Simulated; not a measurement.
# Mg4Sn4Sr4, PBE: a self-consistent calculation at fixed positions

Program: an electronic-structure code (development build), plane waves with its own PAW datasets. The cell is strained, with displaced atoms. It was generated, and needn't be a real material.

## Input

Lengths are in Å, energies in eV and positions fractional. Keys for the starting density, mixing and convergence are left out.

```yaml
crystal:
  lattice:
    - [8.057329, 0.051502, 0.116396]
    - [0.030977, 4.961028, 0.062385]
    - [0.124507, 0.110949, 8.740252]
  atoms:
    - { symbol: Mg, position: [0.668758, 0.258353, 0.077124] }
    - { symbol: Mg, position: [0.854895, 0.738471, 0.552934] }
    - { symbol: Mg, position: [0.160287, 0.271012, 0.408532] }
    - { symbol: Mg, position: [0.35776, 0.73129, 0.909346] }
    - { symbol: Sn, position: [0.29869, 0.224166, 0.083874] }
    - { symbol: Sn, position: [0.181527, 0.654069, 0.612996] }
    - { symbol: Sn, position: [0.731971, 0.240204, 0.383099] }
    - { symbol: Sn, position: [0.7378, 0.66796, 0.859368] }
    - { symbol: Sr, position: [0.513594, 0.241714, 0.650262] }
    - { symbol: Sr, position: [0.004139, 0.719157, 0.189533] }
    - { symbol: Sr, position: [0.974287, 0.24986, 0.821974] }
    - { symbol: Sr, position: [0.489555, 0.745716, 0.308327] }
kpoints:
  mp_grid: { grid: [3, 4, 2], shift: [0.0, 0.0, 0.0] }
magnetization:
  spin_polarized: false
scf:
  occupations: { method: fermi_dirac }
  lower_state_search: "off"
hamiltonian:
  pseudopotentials: { kind: paw }
  xc: pbe
basis:
  ecutwfc: 420
```

## Result

- Free energy: -45973.1444 eV per cell, -3831.0954 eV per atom (its zero depends on the PAW datasets)
- Energy extrapolated to zero smearing: -45973.1134 eV per cell
- Valence electrons: 136
- k-points at the start of the run: 14
- Spin: not polarised

Electrons near each atom are the smooth valence density's integral over a sphere (radii in Å: Mg 1.40, Sn 1.40, Sr 1.40). The spheres may overlap, only waves up to 11 Å⁻¹ are summed, and the values aren't ionic charges.

| Atom | Electrons |
|---|---|
| Mg 1 | 8.95 |
| Mg 2 | 8.96 |
| Mg 3 | 8.91 |
| Mg 4 | 8.85 |
| Sn 5 | 12.33 |
| Sn 6 | 12.39 |
| Sn 7 | 12.43 |
| Sn 8 | 12.42 |
| Sr 9 | 8.09 |
| Sr 10 | 8.03 |
| Sr 11 | 8.13 |
| Sr 12 | 8.06 |

Long-wave Fourier components of the smooth valence density, as the integral over the cell of the density times exp(-iG·r), in electrons:

| h k l | d, Å | Re | Im |
|---|---|---|---|
| 0 0 1 | 8.736 | -1.78 | 0.60 |
| 1 0 0 | 8.054 | -0.72 | 3.35 |
| 1 0 1 | 6.007 | -11.8 | 2.31 |
| 1 0 -1 | 5.839 | -9.26 | -6.09 |
| 0 1 0 | 4.960 | -13.9 | -3.48 |
| 0 0 2 | 4.368 | 8.01 | 3.21 |
| 0 1 1 | 4.360 | -15.4 | -9.94 |
| 0 1 -1 | 4.267 | 19.3 | 5.34 |
| 1 1 0 | 4.246 | -2.59 | 6.90 |
| 1 -1 0 | 4.200 | -5.78 | -6.56 |
| 2 0 0 | 4.027 | -22.2 | -2.85 |
| 1 0 2 | 3.886 | -17.2 | -5.50 |
| 1 1 1 | 3.875 | 0.47 | -14.9 |
| 1 -1 -1 | 3.795 | 7.88 | -5.34 |

This state isn't known to be the ground state.
